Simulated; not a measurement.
# As16Ni8, a composed functional: a self-consistent calculation at fixed positions

Program: an electronic-structure code (development build), plane waves with its own PAW datasets. The cell is a slab in vacuum. It was generated, and needn't be a real material.

## Input

Lengths are in Å, energies in eV and positions fractional. Keys for the starting density, mixing and convergence are left out.

```yaml
crystal:
  lattice:
    - [6.165387, 0.0, 0.0]
    - [-0.007708, 3.803927, 0.0]
    - [0.0, 0.0, 30.9161705]
  atoms:
    - { symbol: As, position: [0.0424, 0.347819, 0.48089518] }
    - { symbol: As, position: [0.061002, 0.481428, 0.72506297] }
    - { symbol: As, position: [0.490216, 0.793288, 0.35791356] }
    - { symbol: As, position: [0.495614, 0.916345, 0.60345305] }
    - { symbol: As, position: [0.517978, 0.270138, 0.27493703] }
    - { symbol: As, position: [0.536039, 0.376956, 0.51844186] }
    - { symbol: As, position: [0.987985, 0.811767, 0.39525352] }
    - { symbol: As, position: [0.989974, 0.918765, 0.63834861] }
    - { symbol: Ni, position: [0.152293, 0.301331, 0.33250987] }
    - { symbol: Ni, position: [0.160721, 0.402742, 0.57480468] }
    - { symbol: Ni, position: [0.368048, 0.85396, 0.45468531] }
    - { symbol: Ni, position: [0.378814, 0.959088, 0.69518687] }
    - { symbol: Ni, position: [0.649799, 0.341602, 0.42566633] }
    - { symbol: Ni, position: [0.678133, 0.444051, 0.66618045] }
    - { symbol: Ni, position: [0.865117, 0.768783, 0.30178403] }
    - { symbol: Ni, position: [0.865602, 0.887214, 0.5438581] }
    - { symbol: As, position: [0.286698, 0.337441, 0.4090945] }
    - { symbol: As, position: [0.293965, 0.4288, 0.65108515] }
    - { symbol: As, position: [0.224195, 0.759371, 0.28768169] }
    - { symbol: As, position: [0.23758, 0.87708, 0.5308447] }
    - { symbol: As, position: [0.776514, 0.306104, 0.34531212] }
    - { symbol: As, position: [0.791437, 0.402421, 0.58927762] }
    - { symbol: As, position: [0.743422, 0.863844, 0.4684665] }
    - { symbol: As, position: [0.751747, 0.96932, 0.71076352] }
kpoints:
  mp_grid: { grid: [3, 5, 1], shift: [0.5, 0.5, 0.0] }
magnetization:
  spin_polarized: false
scf:
  occupations: { method: methfessel_paxton, width: 0.0957 }
  lower_state_search: "off"
hamiltonian:
  pseudopotentials: { kind: paw }
  xc: { exchange: r2scan, correlation: pbe }
efield:
  axis: 3
  dipole_correction: true
basis:
  ecutwfc: 500
```

## Result

- Free energy: -124569.8849 eV per cell, -5190.4119 eV per atom (its zero depends on the PAW datasets)
- Energy extrapolated to zero smearing: -124569.8872 eV per cell
- Valence electrons: 384
- k-points at the start of the run: 8
- Spin: not polarised

Electrons near each atom are the smooth valence density's integral over a sphere (radii in Å: As 1.40, Ni 1.38). The spheres may overlap, only waves up to 11 Å⁻¹ are summed, and the values aren't ionic charges.

| Atom | Electrons |
|---|---|
| As 1 | 14.01 |
| As 2 | 13.78 |
| As 3 | 14.00 |
| As 4 | 14.00 |
| As 5 | 13.83 |
| As 6 | 13.99 |
| As 7 | 13.98 |
| As 8 | 14.00 |
| Ni 9 | 17.83 |
| Ni 10 | 17.86 |
| Ni 11 | 17.82 |
| Ni 12 | 17.63 |
| Ni 13 | 17.85 |
| Ni 14 | 17.80 |
| Ni 15 | 17.71 |
| Ni 16 | 17.86 |
| As 17 | 14.42 |
| As 18 | 14.38 |
| As 19 | 14.26 |
| As 20 | 14.43 |
| As 21 | 14.41 |
| As 22 | 14.44 |
| As 23 | 14.41 |
| As 24 | 14.16 |

Long-wave Fourier components of the smooth valence density, as the integral over the cell of the density times exp(-iG·r), in electrons:

| h k l | d, Å | Re | Im |
|---|---|---|---|
| 0 0 1 | 30.916 | -252 | -1.10 |
| 0 0 2 | 15.458 | 11.6 | -0.65 |
| 0 0 3 | 10.305 | 84.2 | 2.94 |
| 0 0 4 | 7.729 | -10.5 | -1.88 |
| 0 0 5 | 6.183 | -55.8 | -1.70 |
| 1 0 0 | 6.165 | 0.86 | -1.03 |
| 1 0 1 | 6.046 | -4.38 | 1.64 |
| 1 0 -1 | 6.046 | 4.56 | -1.91 |
| 1 0 2 | 5.727 | 0.47 | 0.60 |
| 1 0 -2 | 5.727 | -3.11 | 1.17 |
| 1 0 3 | 5.291 | 4.44 | 12.5 |
| 1 0 -3 | 5.291 | -3.27 | -10.1 |
| 0 0 6 | 5.153 | 16.1 | 3.31 |
| 1 0 4 | 4.820 | -2.62 | -38.2 |

This state isn't known to be the ground state. Spin polarisation was switched off, and a magnetic state may lie much lower.
